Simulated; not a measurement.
# Ho2P2, LDA +U: a self-consistent calculation at fixed positions

Program: an electronic-structure code (development build), plane waves with its own PAW datasets. The cell is a known structure type with other elements put in, at an estimated volume. It was generated, and needn't be a real material.

## Input

Lengths are in Å, energies in eV and positions fractional. Keys for the starting density, mixing and convergence are left out.

```yaml
crystal:
  lattice:
    - [5.5449333, 2.77246665, 2.77246665]
    - [2.77246665, 5.5449333, 2.77246665]
    - [2.77246665, 2.77246665, 5.5449333]
  atoms:
    - { symbol: Ho, position: [0.0, 0.0, 0.0], spin: 4.0 }
    - { symbol: Ho, position: [0.5, 0.5, 0.5], spin: 4.0 }
    - { symbol: P, position: [0.25, 0.25, 0.25] }
    - { symbol: P, position: [0.75, 0.75, 0.75] }
kpoints:
  mp_grid: { grid: [5, 5, 5], shift: [0.5, 0.5, 0.5] }
magnetization:
  spin_polarized: true
scf:
  occupations: { method: fermi_dirac, width: 0.0424 }
hamiltonian:
  pseudopotentials: { kind: paw }
  xc: lda
  hubbard:
    projectors: all-electron-ortho-atomic
    sites: [{ species: Ho, l: f, u_eff: 4.61 }]
basis:
  ecutwfc: 420
```

## Result

- Free energy: -23655.6785 eV per cell, -5913.9196 eV per atom (its zero depends on the PAW datasets)
- Energy extrapolated to zero smearing: -23655.6753 eV per cell
- Valence electrons: 52
- k-points at the start of the run: 63 (the crystal's symmetry wasn't imposed)
- Spin: collinear
- Total spin moment of the cell: about 8.0 μB

Electrons near each atom are the smooth valence density's integral over a sphere (radii in Å: Ho 1.40, P 1.39). The spheres may overlap, only waves up to 11 Å⁻¹ are summed, and the values aren't ionic charges. The spin moments are the program's own, from other spheres that don't overlap.

| Atom | Electrons | Spin moment, μB |
|---|---|---|
| Ho 1 | 18.88 | 3.97 |
| Ho 2 | 18.88 | 3.97 |
| P 3 | 4.67 | -0.03 |
| P 4 | 4.67 | -0.03 |

Long-wave Fourier components of the smooth valence density, as its integral over the cell times exp(-iG·r), in electrons:

| h k l | d, Å | Re | Im |
|---|---|---|---|
| 0 1 1 | 3.201 | 23.8 | 0.00 |
| 1 0 1 | 3.201 | 23.8 | 0.00 |
| 1 1 0 | 3.201 | 23.8 | 0.00 |
| 2 2 2 | 3.201 | 23.8 | 0.00 |
| 1 1 2 | 2.772 | 28.3 | 0.00 |
| 1 2 1 | 2.772 | 28.3 | 0.00 |
| 2 1 1 | 2.772 | 28.3 | 0.00 |
| 3 3 2 | 1.960 | 18.5 | 0.00 |
| 0 1 -1 | 1.960 | 18.5 | 0.00 |
| 1 0 -1 | 1.960 | 18.5 | 0.00 |
| 1 -1 0 | 1.960 | 18.5 | 0.00 |
| 2 3 3 | 1.960 | 18.5 | 0.00 |
| 3 2 3 | 1.960 | 18.5 | 0.00 |
| 1 2 3 | 1.672 | 14.6 | 0.00 |

This state isn't known to be the ground state. An open f shell has many self-consistent states, and a run often ends in a higher one.
